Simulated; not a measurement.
# P6Ni6Pr2, PBE: a self-consistent calculation at fixed positions

Program: an electronic-structure code (development build), plane waves with its own PAW datasets. The cell is a known structure type with other elements put in, then strained and with its atoms displaced. It was generated, and needn't be a real material.

## Input

Lengths are in Å, energies in eV and positions fractional. Keys for the starting density, mixing and convergence are left out.

```yaml
crystal:
  lattice:
    - [1.947114, 3.446848, 0.047991]
    - [-1.84301, 3.386743, 0.017052]
    - [0.152796, 0.185455, 18.609548]
  atoms:
    - { symbol: P, position: [0.380728, 0.334178, 0.581082] }
    - { symbol: P, position: [0.632164, 0.658663, 0.085942] }
    - { symbol: P, position: [0.41788, 0.284401, 0.908135] }
    - { symbol: P, position: [0.616032, 0.729906, 0.423134] }
    - { symbol: Ni, position: [0.354108, 0.324786, 0.123692] }
    - { symbol: Ni, position: [0.70595, 0.612999, 0.622948] }
    - { symbol: Ni, position: [0.34357, 0.357682, 0.369104] }
    - { symbol: Ni, position: [0.670412, 0.65645, 0.866767] }
    - { symbol: Ni, position: [0.352163, 0.366231, 0.733822] }
    - { symbol: Ni, position: [0.691286, 0.617548, 0.251263] }
    - { symbol: P, position: [0.306015, 0.323832, 0.242624] }
    - { symbol: P, position: [0.695959, 0.597537, 0.751495] }
    - { symbol: Pr, position: [0.055236, 0.997187, 0.994042] }
    - { symbol: Pr, position: [0.932462, 0.017246, 0.489063] }
kpoints:
  mp_grid: { grid: [5, 6, 1], shift: [0.5, 0.0, 0.0] }
magnetization:
  spin_polarized: false
scf:
  occupations: { method: fermi_dirac }
  lower_state_search: "off"
hamiltonian:
  pseudopotentials: { kind: paw }
  xc: pbe
basis:
  ecutwfc: 420
```

## Result

- Free energy: -53446.2638 eV per cell, -3817.5903 eV per atom (its zero depends on the PAW datasets)
- Energy extrapolated to zero smearing: -53445.8320 eV per cell
- Valence electrons: 164
- k-points at the start of the run: 16
- Spin: not polarised

Electrons near each atom are the smooth valence density's integral over a sphere (radii in Å: P 1.39, Ni 1.38, Pr 1.40). The spheres may overlap, only waves up to 11 Å⁻¹ are summed, and the values aren't ionic charges.

| Atom | Electrons |
|---|---|
| P 1 | 4.75 |
| P 2 | 4.79 |
| P 3 | 4.80 |
| P 4 | 4.95 |
| Ni 5 | 17.83 |
| Ni 6 | 17.65 |
| Ni 7 | 17.58 |
| Ni 8 | 17.88 |
| Ni 9 | 17.72 |
| Ni 10 | 17.69 |
| P 11 | 4.91 |
| P 12 | 5.01 |
| Pr 13 | 10.63 |
| Pr 14 | 10.85 |

Long-wave Fourier components of the smooth valence density, as its integral over the cell times exp(-iG·r), in electrons:

| h k l | d, Å | Re | Im |
|---|---|---|---|
| 0 0 1 | 18.605 | -2.22 | -0.10 |
| 0 0 2 | 9.303 | -13.5 | -1.18 |
| 0 0 3 | 6.202 | 2.76 | -0.69 |
| 0 0 4 | 4.651 | -15.3 | 2.90 |
| 0 0 5 | 3.721 | -6.41 | -3.98 |
| 1 1 0 | 3.415 | -23.8 | 1.32 |
| 1 1 1 | 3.370 | 9.15 | -3.25 |
| 1 0 0 | 3.357 | -37.2 | 6.00 |
| 1 1 -1 | 3.348 | -10.9 | -6.81 |
| 1 0 1 | 3.317 | -13.3 | -4.64 |
| 1 0 -1 | 3.290 | 10.2 | -5.07 |
| 0 1 0 | 3.270 | -46.6 | -4.91 |
| 1 1 2 | 3.226 | 22.1 | 2.46 |
| 0 1 -1 | 3.224 | 16.0 | 3.26 |

This state isn't known to be the ground state.
